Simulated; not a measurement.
# PdCoO2, r2SCAN: a self-consistent calculation at fixed positions

Program: an electronic-structure code (development build), plane waves with its own PAW datasets. The cell matches entry 4515175 of the Crystallography Open Database, at 1.015 times its volume per atom.

## Input

Lengths are in Å, energies in eV and positions fractional. Keys for the starting density, mixing and convergence are left out.

```yaml
crystal:
  lattice:
    - [1.42956475, 0.82535883, 5.98959993]
    - [-1.42956475, 0.82535883, 5.98959993]
    - [0.0, -1.65071766, 5.98959993]
  atoms:
    - { symbol: Pd, position: [0.0, 0.0, 0.0] }
    - { symbol: Co, position: [0.5, 0.5, 0.5] }
    - { symbol: O, position: [0.11215, 0.11215, 0.11215] }
    - { symbol: O, position: [0.88785, 0.88785, 0.88785] }
kpoints:
  mp_grid: { grid: [7, 7, 7], shift: [0.0, 0.0, 0.0] }
magnetization:
  spin_polarized: true
scf:
  occupations: { method: fermi_dirac, width: 0.0564 }
hamiltonian:
  pseudopotentials: { kind: paw }
  xc: r2scan
basis:
  ecutwfc: 500
```

## Result

- Free energy: -13253.4854 eV per cell, -3313.3713 eV per atom (its zero depends on the PAW datasets)
- Energy extrapolated to zero smearing: -13253.4780 eV per cell
- Valence electrons: 47
- k-points at the start of the run: 44
- Spin: collinear
- Total spin moment of the cell: about 0.2 μB

Electrons near each atom are the smooth valence density's integral over a sphere (radii in Å: Pd 1.40, Co 1.39, O 0.95). The spheres may overlap, only waves up to 11 Å⁻¹ are summed, and the values aren't ionic charges. The spin moments are the program's own, from other spheres that don't overlap.

| Atom | Electrons | Spin moment, μB |
|---|---|---|
| Pd 1 | 17.37 | 0.14 |
| Co 2 | 17.75 | 0.02 |
| O 3 | 5.75 | 0.00 |
| O 4 | 5.75 | 0.00 |

Long-wave Fourier components of the smooth valence density, as its integral over the cell times exp(-iG·r), in electrons:

| h k l | d, Å | Re | Im |
|---|---|---|---|
| 1 1 1 | 5.990 | -5.30 | 0.00 |
| 2 2 2 | 2.995 | 20.0 | 0.00 |
| 0 1 0 | 2.453 | 4.20 | 0.00 |
| 1 0 0 | 2.453 | 4.20 | 0.00 |
| 0 0 1 | 2.453 | 4.20 | 0.00 |
| 1 1 0 | 2.387 | 21.4 | 0.00 |
| 0 1 1 | 2.387 | 21.4 | 0.00 |
| 1 0 1 | 2.387 | 21.4 | 0.00 |
| 1 2 1 | 2.168 | 12.2 | 0.00 |
| 2 1 1 | 2.168 | 12.2 | 0.00 |
| 1 1 2 | 2.168 | 12.2 | 0.00 |
| 2 2 1 | 2.039 | -7.78 | 0.00 |
| 1 2 2 | 2.039 | -7.78 | 0.00 |
| 2 1 2 | 2.039 | -7.78 | 0.00 |

This state isn't known to be the ground state.
